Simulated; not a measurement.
# Ir4Sc2O6, a composed functional: a self-consistent calculation at fixed positions

Program: an electronic-structure code (development build), plane waves with its own PAW datasets. The cell is a known structure type with other elements put in, at an estimated volume. It was generated, and needn't be a real material.

## Input

Lengths are in Å, energies in eV and positions fractional. Keys for the starting density, mixing and convergence are left out.

```yaml
crystal:
  lattice:
    - [2.827479, 4.897335, 0.0]
    - [-2.827479, 4.897335, 0.0]
    - [-2.827479, 1.632442, 5.828155]
  atoms:
    - { symbol: Ir, position: [0.0, 0.5, 0.0] }
    - { symbol: Ir, position: [0.5, 0.0, 0.0] }
    - { symbol: Ir, position: [0.5, 0.5, 0.0] }
    - { symbol: Ir, position: [0.0, 0.0, 0.0] }
    - { symbol: Sc, position: [0.1686, 0.6628, 0.5058] }
    - { symbol: Sc, position: [0.8314, 0.3372, 0.4942] }
    - { symbol: O, position: [0.1224, 0.7552, 0.8497] }
    - { symbol: O, position: [0.1224, 0.2727, 0.8497] }
    - { symbol: O, position: [0.6049, 0.2727, 0.8497] }
    - { symbol: O, position: [0.8776, 0.2448, 0.1503] }
    - { symbol: O, position: [0.3951, 0.7273, 0.1503] }
    - { symbol: O, position: [0.8776, 0.7273, 0.1503] }
kpoints:
  mp_grid: { grid: [4, 4, 3], shift: [0.0, 0.0, 0.5] }
magnetization:
  spin_polarized: false
scf:
  occupations: { method: gaussian, width: 0.0106 }
  lower_state_search: "off"
hamiltonian:
  pseudopotentials: { kind: paw }
  xc: { exchange: rpbe, correlation: lda }
basis:
  ecutwfc: 420
```

## Result

- Free energy: -55921.2038 eV per cell, -4660.1003 eV per atom (its zero depends on the PAW datasets)
- Energy extrapolated to zero smearing: -55921.2035 eV per cell
- Valence electrons: 126
- k-points at the start of the run: 17
- Spin: not polarised

Electrons near each atom are the smooth valence density's integral over a sphere (radii in Å: Ir 1.40, Sc 1.40, O 0.95). The spheres may overlap, only waves up to 11 Å⁻¹ are summed, and the values aren't ionic charges.

| Atom | Electrons |
|---|---|
| Ir 1 | 17.66 |
| Ir 2 | 17.66 |
| Ir 3 | 17.66 |
| Ir 4 | 17.72 |
| Sc 5 | 9.41 |
| Sc 6 | 9.41 |
| O 7 | 6.13 |
| O 8 | 6.13 |
| O 9 | 6.13 |
| O 10 | 6.13 |
| O 11 | 6.13 |
| O 12 | 6.13 |

Long-wave Fourier components of the smooth valence density, as its integral over the cell times exp(-iG·r), in electrons:

| h k l | d, Å | Re | Im |
|---|---|---|---|
| 0 0 1 | 5.828 | 59.3 | 0.00 |
| 0 1 1 | 4.716 | 14.9 | 0.00 |
| 1 0 0 | 4.716 | 14.9 | 0.00 |
| 1 1 0 | 4.716 | 14.9 | 0.00 |
| 0 1 0 | 4.273 | -10.9 | 0.00 |
| 1 0 -1 | 4.273 | -10.9 | 0.00 |
| 1 1 1 | 4.273 | -10.9 | 0.00 |
| 0 1 2 | 3.261 | 2.85 | 0.00 |
| 1 1 -1 | 3.261 | 2.85 | 0.00 |
| 1 0 1 | 3.261 | 2.85 | 0.00 |
| 0 0 2 | 2.914 | 42.4 | 0.00 |
| 0 1 -1 | 2.846 | -1.09 | 0.00 |
| 1 0 -2 | 2.846 | -1.08 | 0.00 |
| 1 1 2 | 2.846 | -1.08 | 0.00 |

This state isn't known to be the ground state.
